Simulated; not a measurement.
# Pt4Cl2Hg2Bi2Pd, LDA: a self-consistent calculation at fixed positions

Program: an electronic-structure code (development build), plane waves with its own PAW datasets. The cell is a crystal's, with a point defect. It was generated, and needn't be a real material.

## Input

Lengths are in Å, energies in eV and positions fractional. Keys for the starting density, mixing and convergence are left out.

```yaml
crystal:
  lattice:
    - [8.373658, 0.149661, 0.18837]
    - [0.081651, 4.485933, 0.065869]
    - [-1.189096, 0.070582, 6.348304]
  atoms:
    - { symbol: Pt, position: [0.880737, 0.265177, 0.495216] }
    - { symbol: Pt, position: [0.11069, 0.778935, 0.467419] }
    - { symbol: Pt, position: [0.376969, 0.257892, 0.549998] }
    - { symbol: Pt, position: [0.601751, 0.734354, 0.460021] }
    - { symbol: Cl, position: [0.819108, 0.721468, 0.020503] }
    - { symbol: Cl, position: [0.19445, 0.240801, 0.978689] }
    - { symbol: Hg, position: [0.925058, 0.730094, 0.64847] }
    - { symbol: Hg, position: [0.103974, 0.272806, 0.333554] }
    - { symbol: Bi, position: [0.583566, 0.18296, 0.339117] }
    - { symbol: Bi, position: [0.41291, 0.713515, 0.672335] }
    - { symbol: Pd, position: [0.228207, 0.788019, 0.109991], spin: 1.0 }
kpoints:
  mp_grid: { grid: [2, 4, 3], shift: [0.5, 0.0, 0.5] }
magnetization:
  spin_polarized: true
scf:
  occupations: { method: fermi_dirac }
hamiltonian:
  pseudopotentials: { kind: paw }
  xc: lda
basis:
  ecutwfc: 420
```

## Result

- Free energy: -109115.5698 eV per cell, -9919.5973 eV per atom (its zero depends on the PAW datasets)
- Energy extrapolated to zero smearing: -109115.5083 eV per cell
- Valence electrons: 174
- k-points at the start of the run: 12
- Spin: collinear, with every site's spin moment under 0.01 μB

Electrons near each atom are the smooth valence density's integral over a sphere (radii in Å: Pt 1.40, Cl 1.28, Hg 1.40, Bi 1.40, Pd 1.40). The spheres may overlap, only waves up to 11 Å⁻¹ are summed, and the values aren't ionic charges.

| Atom | Electrons |
|---|---|
| Pt 1 | 17.49 |
| Pt 2 | 17.90 |
| Pt 3 | 17.73 |
| Pt 4 | 17.86 |
| Cl 5 | 6.08 |
| Cl 6 | 6.34 |
| Hg 7 | 19.45 |
| Hg 8 | 19.38 |
| Bi 9 | 13.71 |
| Bi 10 | 13.68 |
| Pd 11 | 17.34 |

Long-wave Fourier components of the smooth valence density, as its integral over the cell times exp(-iG·r), in electrons:

| h k l | d, Å | Re | Im |
|---|---|---|---|
| 1 0 0 | 8.260 | 15.0 | -21.0 |
| 0 0 1 | 6.372 | -69.8 | -13.7 |
| 1 0 -1 | 5.496 | 9.25 | -6.91 |
| 1 0 1 | 4.690 | -9.22 | -14.5 |
| 0 1 0 | 4.482 | -0.28 | 14.7 |
| 2 0 0 | 4.130 | 10.1 | -4.51 |
| 1 1 0 | 4.008 | -3.42 | -0.82 |
| 1 -1 0 | 3.874 | -1.29 | -5.70 |
| 2 0 -1 | 3.756 | 11.8 | -12.7 |
| 0 1 1 | 3.716 | -16.9 | 2.05 |
| 0 1 -1 | 3.618 | 24.0 | 16.0 |
| 1 1 -1 | 3.478 | 14.4 | 2.24 |
| 1 -1 -1 | 3.469 | -12.6 | -14.6 |
| 1 1 1 | 3.314 | -3.30 | -5.87 |

This state isn't known to be the ground state.
